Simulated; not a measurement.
# Cu2Rb2Na4O4, r2SCAN: a self-consistent calculation at fixed positions

Program: an electronic-structure code (development build), plane waves with its own PAW datasets. The cell is a known structure type with other elements put in, at an estimated volume. It was generated, and needn't be a real material.

## Input

Lengths are in Å, energies in eV and positions fractional. Keys for the starting density, mixing and convergence are left out.

```yaml
crystal:
  lattice:
    - [0.0, 8.96957678, 0.0]
    - [4.48478839, 0.0, 0.0]
    - [2.24239419, 2.24239419, -5.64407597]
  atoms:
    - { symbol: Cu, position: [0.0, 0.0, 0.0] }
    - { symbol: Cu, position: [0.5, 0.0, 0.0] }
    - { symbol: Rb, position: [0.2905, 0.581, 0.838] }
    - { symbol: Rb, position: [0.7905, 0.581, 0.838] }
    - { symbol: Na, position: [0.133, 0.766, 0.468] }
    - { symbol: Na, position: [0.633, 0.766, 0.468] }
    - { symbol: Na, position: [0.383, 0.266, 0.468] }
    - { symbol: Na, position: [0.883, 0.266, 0.468] }
    - { symbol: O, position: [0.4165, 0.833, 0.334] }
    - { symbol: O, position: [0.9165, 0.833, 0.334] }
    - { symbol: O, position: [0.0795, 0.159, 0.682] }
    - { symbol: O, position: [0.5795, 0.159, 0.682] }
kpoints:
  mp_grid: { grid: [2, 4, 3], shift: [0.0, 0.0, 0.5] }
magnetization:
  spin_polarized: true
scf:
  occupations: { method: fermi_dirac, width: 0.0246 }
hamiltonian:
  pseudopotentials: { kind: paw }
  xc: r2scan
basis:
  ecutwfc: 500
```

## Result

- Free energy: -28051.0427 eV per cell, -2337.5869 eV per atom (its zero depends on the PAW datasets)
- Energy extrapolated to zero smearing: -28051.0427 eV per cell
- Valence electrons: 116
- k-points at the start of the run: 14
- Spin: collinear, with every site's spin moment under 0.01 μB

Electrons near each atom are the smooth valence density's integral over a sphere (radii in Å: Cu 1.40, Rb 1.40, Na 1.40, O 0.95). The spheres may overlap, only waves up to 11 Å⁻¹ are summed, and the values aren't ionic charges.

| Atom | Electrons |
|---|---|
| Cu 1 | 19.07 |
| Cu 2 | 19.07 |
| Rb 3 | 7.47 |
| Rb 4 | 7.47 |
| Na 5 | 8.33 |
| Na 6 | 8.33 |
| Na 7 | 8.33 |
| Na 8 | 8.33 |
| O 9 | 5.63 |
| O 10 | 5.63 |
| O 11 | 5.62 |
| O 12 | 5.62 |

Long-wave Fourier components of the smooth valence density, as the integral over the cell of the density times exp(-iG·r), in electrons:

| h k l | d, Å | Re | Im |
|---|---|---|---|
| 0 0 1 | 5.644 | 0.08 | 5.90 |
| 2 0 0 | 4.168 | 33.9 | 5.96 |
| 0 1 0 | 4.168 | 33.9 | 5.96 |
| 0 1 1 | 4.168 | 33.9 | -5.96 |
| 2 0 1 | 4.168 | 33.9 | -5.96 |
| 2 1 1 | 3.171 | 30.3 | 0.00 |
| 2 -1 0 | 3.171 | 30.3 | 0.00 |
| 2 0 -1 | 2.883 | 10.4 | 6.58 |
| 0 1 2 | 2.883 | 10.4 | -6.58 |
| 0 1 -1 | 2.883 | 10.4 | 6.58 |
| 2 0 2 | 2.883 | 10.4 | -6.58 |
| 0 0 2 | 2.822 | 39.1 | 18.2 |
| 2 1 0 | 2.765 | 49.2 | -11.9 |
| 2 -1 -1 | 2.765 | 49.2 | -11.9 |

This state isn't known to be the ground state.
